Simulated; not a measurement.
# Ga4Ir4Ca2, r2SCAN: a self-consistent calculation at fixed positions

Program: an electronic-structure code (development build), plane waves with its own PAW datasets. The cell is a known structure type with other elements put in, at an estimated volume. It was generated, and needn't be a real material.

## Input

Lengths are in Å, energies in eV and positions fractional. Keys for the starting density, mixing and convergence are left out.

```yaml
crystal:
  lattice:
    - [0.0, 5.092111, 3.232833]
    - [0.0, -5.092111, 3.232833]
    - [5.900732, 0.0, -3.232833]
  atoms:
    - { symbol: Ga, position: [0.3202, 0.6798, 0.0] }
    - { symbol: Ga, position: [0.6798, 0.3202, 0.0] }
    - { symbol: Ga, position: [0.4298, 0.5702, 0.5] }
    - { symbol: Ga, position: [0.0702, 0.9298, 0.5] }
    - { symbol: Ir, position: [0.371, 0.371, 0.742] }
    - { symbol: Ir, position: [0.629, 0.629, 0.258] }
    - { symbol: Ir, position: [0.379, 0.879, 0.758] }
    - { symbol: Ir, position: [0.121, 0.621, 0.242] }
    - { symbol: Ca, position: [0.0, 0.0, 0.0] }
    - { symbol: Ca, position: [0.75, 0.25, 0.5] }
kpoints:
  mp_grid: { grid: [4, 4, 3], shift: [0.5, 0.5, 0.0] }
magnetization:
  spin_polarized: false
scf:
  occupations: { method: fermi_dirac }
  lower_state_search: "off"
hamiltonian:
  pseudopotentials: { kind: paw }
  xc: r2scan
basis:
  ecutwfc: 500
```

## Result

- Free energy: -66603.7694 eV per cell, -6660.3769 eV per atom (its zero depends on the PAW datasets)
- Energy extrapolated to zero smearing: -66603.7250 eV per cell
- Valence electrons: 140
- k-points at the start of the run: 16
- Spin: not polarised

Electrons near each atom are the smooth valence density's integral over a sphere (radii in Å: Ga 1.40, Ir 1.40, Ca 1.40). The spheres may overlap, only waves up to 11 Å⁻¹ are summed, and the values aren't ionic charges.

| Atom | Electrons |
|---|---|
| Ga 1 | 13.02 |
| Ga 2 | 13.02 |
| Ga 3 | 13.02 |
| Ga 4 | 13.02 |
| Ir 5 | 16.31 |
| Ir 6 | 16.31 |
| Ir 7 | 16.31 |
| Ir 8 | 16.31 |
| Ca 9 | 8.29 |
| Ca 10 | 8.29 |

Long-wave Fourier components of the smooth valence density, as its integral over the cell times exp(-iG·r), in electrons:

| h k l | d, Å | Re | Im |
|---|---|---|---|
| 0 1 0 | 4.954 | -21.1 | 21.1 |
| 0 1 -1 | 4.954 | -21.1 | -21.1 |
| 1 0 0 | 4.954 | -21.1 | -21.1 |
| 1 0 -1 | 4.954 | -21.1 | 21.1 |
| 1 -1 1 | 3.855 | -15.4 | 0.00 |
| 1 -1 -1 | 3.855 | -15.4 | 0.00 |
| 0 1 1 | 3.191 | 14.0 | 14.0 |
| 0 1 -2 | 3.191 | 14.0 | -14.0 |
| 1 0 1 | 3.191 | 14.0 | -14.0 |
| 1 0 -2 | 3.191 | 14.0 | 14.0 |
| 0 0 2 | 2.950 | 8.16 | 0.00 |
| 1 -2 0 | 2.913 | 9.34 | -9.34 |
| 1 -2 1 | 2.913 | 9.34 | 9.34 |
| 2 -1 0 | 2.913 | 9.34 | -9.34 |

This state isn't known to be the ground state.
